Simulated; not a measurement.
# GdPt5, a composed functional: a self-consistent calculation at fixed positions

Program: an electronic-structure code (development build), plane waves with its own PAW datasets. The cell is a known structure type with other elements put in, at an estimated volume. It was generated, and needn't be a real material.

## Input

Lengths are in Å, energies in eV and positions fractional. Keys for the starting density, mixing and convergence are left out.

```yaml
crystal:
  lattice:
    - [2.710388, 4.694527, 0.0]
    - [-2.710388, 4.694527, 0.0]
    - [0.0, 0.0, 4.404255]
  atoms:
    - { symbol: Gd, position: [0.0, 0.0, 0.0], spin: 7.0 }
    - { symbol: Pt, position: [0.3333, 0.3334, 0.0] }
    - { symbol: Pt, position: [0.6666, 0.6667, 0.0] }
    - { symbol: Pt, position: [0.5, 0.5, 0.5] }
    - { symbol: Pt, position: [0.5, 0.0, 0.5] }
    - { symbol: Pt, position: [0.0, 0.5, 0.5] }
kpoints:
  mp_grid: { grid: [2, 2, 2], shift: [0, 0, 0] }
magnetization:
  spin_polarized: true
scf:
  occupations: { method: fermi_dirac }
hamiltonian:
  pseudopotentials: { kind: paw }
  xc: { exchange: pbe, correlation: pbe, exx: { coeff: 0.094 } }
basis:
  ecutwfc: 420
```

## Result

The hybrid ran on the mesh above. Its free energy and density were then corrected to a 4×4×4 mesh, by adding the change that a PBE run showed between the two meshes.

- Free energy: -71950.5954 eV per cell, -11991.7659 eV per atom (its zero depends on the PAW datasets)
- Valence electrons: 108
- k-points at the start of the run: 6
- Spin: collinear
- Total spin moment of the cell: about 7.7 μB

Electrons near each atom are the smooth valence density's integral over a sphere (radii in Å: Gd 1.40, Pt 1.40). The spheres may overlap, only waves up to 11 Å⁻¹ are summed, and the values aren't ionic charges. The spin moments are the program's own, from other spheres that don't overlap.

| Atom | Electrons | Spin moment, μB |
|---|---|---|
| Gd 1 | 15.51 | 7.11 |
| Pt 2 | 17.09 | 0.08 |
| Pt 3 | 17.09 | 0.08 |
| Pt 4 | 17.11 | 0.17 |
| Pt 5 | 17.11 | 0.17 |
| Pt 6 | 17.11 | 0.17 |

Long-wave Fourier components of the smooth valence density, as its integral over the cell times exp(-iG·r), in electrons:

| h k l | d, Å | Re | Im |
|---|---|---|---|
| 0 1 0 | 4.694 | -15.2 | 0.00 |
| 1 0 0 | 4.694 | -15.2 | 0.00 |
| 1 1 0 | 4.694 | -15.2 | 0.00 |
| 0 0 1 | 4.404 | -0.61 | 0.00 |
| 0 1 1 | 3.212 | 10.9 | 0.00 |
| 0 1 -1 | 3.212 | 10.9 | 0.00 |
| 1 0 1 | 3.212 | 10.9 | 0.00 |
| 1 0 -1 | 3.212 | 10.9 | 0.00 |
| 1 1 1 | 3.212 | 10.9 | 0.00 |
| 1 1 -1 | 3.212 | 10.9 | 0.00 |
| 1 -1 0 | 2.710 | 18.9 | 0.01 |
| 1 2 0 | 2.710 | 18.9 | -0.01 |
| 2 1 0 | 2.710 | 18.9 | 0.01 |
| 0 2 0 | 2.347 | 24.3 | 0.01 |

This state isn't known to be the ground state.
